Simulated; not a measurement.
# Os2LuSi2, PBE: a self-consistent calculation at fixed positions

Program: an electronic-structure code (development build), plane waves with its own PAW datasets. The cell matches entry 1538244 of the Crystallography Open Database, at 0.985 times its volume per atom.

## Input

Lengths are in Å, energies in eV and positions fractional. Keys for the starting density, mixing and convergence are left out.

```yaml
crystal:
  lattice:
    - [0.0, 4.099143, 0.0]
    - [4.099143, 0.0, 0.0]
    - [2.049571, 2.049571, -4.762814]
  atoms:
    - { symbol: Os, position: [0.75, 0.25, 0.5] }
    - { symbol: Os, position: [0.25, 0.75, 0.5] }
    - { symbol: Lu, position: [0.0, 0.0, 0.0] }
    - { symbol: Si, position: [0.375, 0.375, 0.25] }
    - { symbol: Si, position: [0.625, 0.625, 0.75] }
kpoints:
  mp_grid: { grid: [5, 5, 4], shift: [0.5, 0.5, 0.5] }
magnetization:
  spin_polarized: false
scf:
  occupations: { method: fermi_dirac }
  lower_state_search: "off"
hamiltonian:
  pseudopotentials: { kind: paw }
  xc: pbe
basis:
  ecutwfc: 420
```

## Result

- Free energy: -38776.4411 eV per cell, -7755.2882 eV per atom (its zero depends on the PAW datasets)
- Energy extrapolated to zero smearing: -38776.3947 eV per cell
- Valence electrons: 65
- k-points at the start of the run: 30
- Spin: not polarised

Electrons near each atom are the smooth valence density's integral over a sphere (radii in Å: Os 1.40, Lu 1.40, Si 1.40). The spheres may overlap, only waves up to 11 Å⁻¹ are summed, and the values aren't ionic charges.

| Atom | Electrons |
|---|---|
| Os 1 | 15.24 |
| Os 2 | 15.24 |
| Lu 3 | 22.87 |
| Si 4 | 4.29 |
| Si 5 | 4.29 |

Long-wave Fourier components of the smooth valence density, as its integral over the cell times exp(-iG·r), in electrons:

| h k l | d, Å | Re | Im |
|---|---|---|---|
| 0 0 1 | 4.763 | -4.35 | 0.00 |
| 0 1 0 | 3.765 | 16.7 | 0.00 |
| 0 1 1 | 3.765 | 16.7 | 0.00 |
| 1 0 0 | 3.765 | 16.7 | 0.00 |
| 1 0 1 | 3.765 | 16.7 | 0.00 |
| 1 1 1 | 2.898 | 1.21 | 0.00 |
| 1 -1 0 | 2.898 | 1.21 | 0.00 |
| 0 1 2 | 2.510 | 16.1 | 0.00 |
| 0 1 -1 | 2.510 | 16.1 | 0.00 |
| 1 0 2 | 2.510 | 16.1 | 0.00 |
| 1 0 -1 | 2.510 | 16.1 | 0.00 |
| 1 1 0 | 2.476 | 29.5 | 0.00 |
| 1 -1 1 | 2.476 | 29.5 | 0.00 |
| 1 -1 -1 | 2.476 | 29.5 | 0.00 |

This state isn't known to be the ground state.
